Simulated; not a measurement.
# Mo3LaB2, a composed functional: a self-consistent calculation at fixed positions

Program: an electronic-structure code (development build), plane waves with its own PAW datasets. The cell is a known structure type with other elements put in, then strained and with its atoms displaced. It was generated, and needn't be a real material.

## Input

Lengths are in Å, energies in eV and positions fractional. Keys for the starting density, mixing and convergence are left out.

```yaml
crystal:
  lattice:
    - [5.714073, -0.046701, -0.044281]
    - [-2.89748, 4.890669, -0.008519]
    - [-0.025367, -0.020281, 3.337505]
  atoms:
    - { symbol: Mo, position: [0.495334, 0.993223, 0.541012] }
    - { symbol: Mo, position: [0.518221, 0.538333, 0.52792] }
    - { symbol: Mo, position: [0.033765, 0.507299, 0.550285] }
    - { symbol: La, position: [0.958717, 0.966382, 0.018908] }
    - { symbol: B, position: [0.332555, 0.617203, 0.991236] }
    - { symbol: B, position: [0.620438, 0.331269, 0.009844] }
kpoints:
  mp_grid: { grid: [4, 4, 5], shift: [0.0, 0.5, 0.0] }
magnetization:
  spin_polarized: false
scf:
  occupations: { method: gaussian, width: 0.1681 }
  lower_state_search: "off"
hamiltonian:
  pseudopotentials: { kind: paw }
  xc:
    exchange: { pbe: { weight: 1.0, kappa: 1.175, mu: 0.1861 } }
    correlation: { pbe: { weight: 1.0, beta: 0.0334 } }
basis:
  ecutwfc: 420
```

## Result

- Free energy: -21403.3750 eV per cell, -3567.2292 eV per atom (its zero depends on the PAW datasets)
- Energy extrapolated to zero smearing: -21403.3308 eV per cell
- Valence electrons: 59
- k-points at the start of the run: 40
- Spin: not polarised

Electrons near each atom are the smooth valence density's integral over a sphere (radii in Å: Mo 1.40, La 1.40, B 1.15). The spheres may overlap, only waves up to 11 Å⁻¹ are summed, and the values aren't ionic charges.

| Atom | Electrons |
|---|---|
| Mo 1 | 12.76 |
| Mo 2 | 13.12 |
| Mo 3 | 12.82 |
| La 4 | 8.43 |
| B 5 | 3.23 |
| B 6 | 2.83 |

Long-wave Fourier components of the smooth valence density, as its integral over the cell times exp(-iG·r), in electrons:

| h k l | d, Å | Re | Im |
|---|---|---|---|
| 1 -1 0 | 4.963 | -4.66 | 3.78 |
| 1 0 0 | 4.892 | -6.94 | 0.05 |
| 0 1 0 | 4.867 | -6.38 | 4.69 |
| 0 0 1 | 3.337 | -16.9 | 5.85 |
| 2 -1 0 | 2.857 | -1.00 | 4.19 |
| 1 -2 0 | 2.841 | -0.95 | -4.14 |
| 1 1 0 | 2.801 | -1.78 | 1.31 |
| 1 0 -1 | 2.782 | 8.46 | 2.77 |
| 1 -1 -1 | 2.778 | 10.2 | 1.26 |
| 0 1 -1 | 2.768 | 9.01 | 0.22 |
| 1 -1 1 | 2.760 | 8.69 | -5.08 |
| 0 1 1 | 2.736 | 7.82 | -3.81 |
| 1 0 1 | 2.732 | 9.44 | 0.18 |
| 2 -2 0 | 2.482 | 18.7 | -0.29 |

This state isn't known to be the ground state.
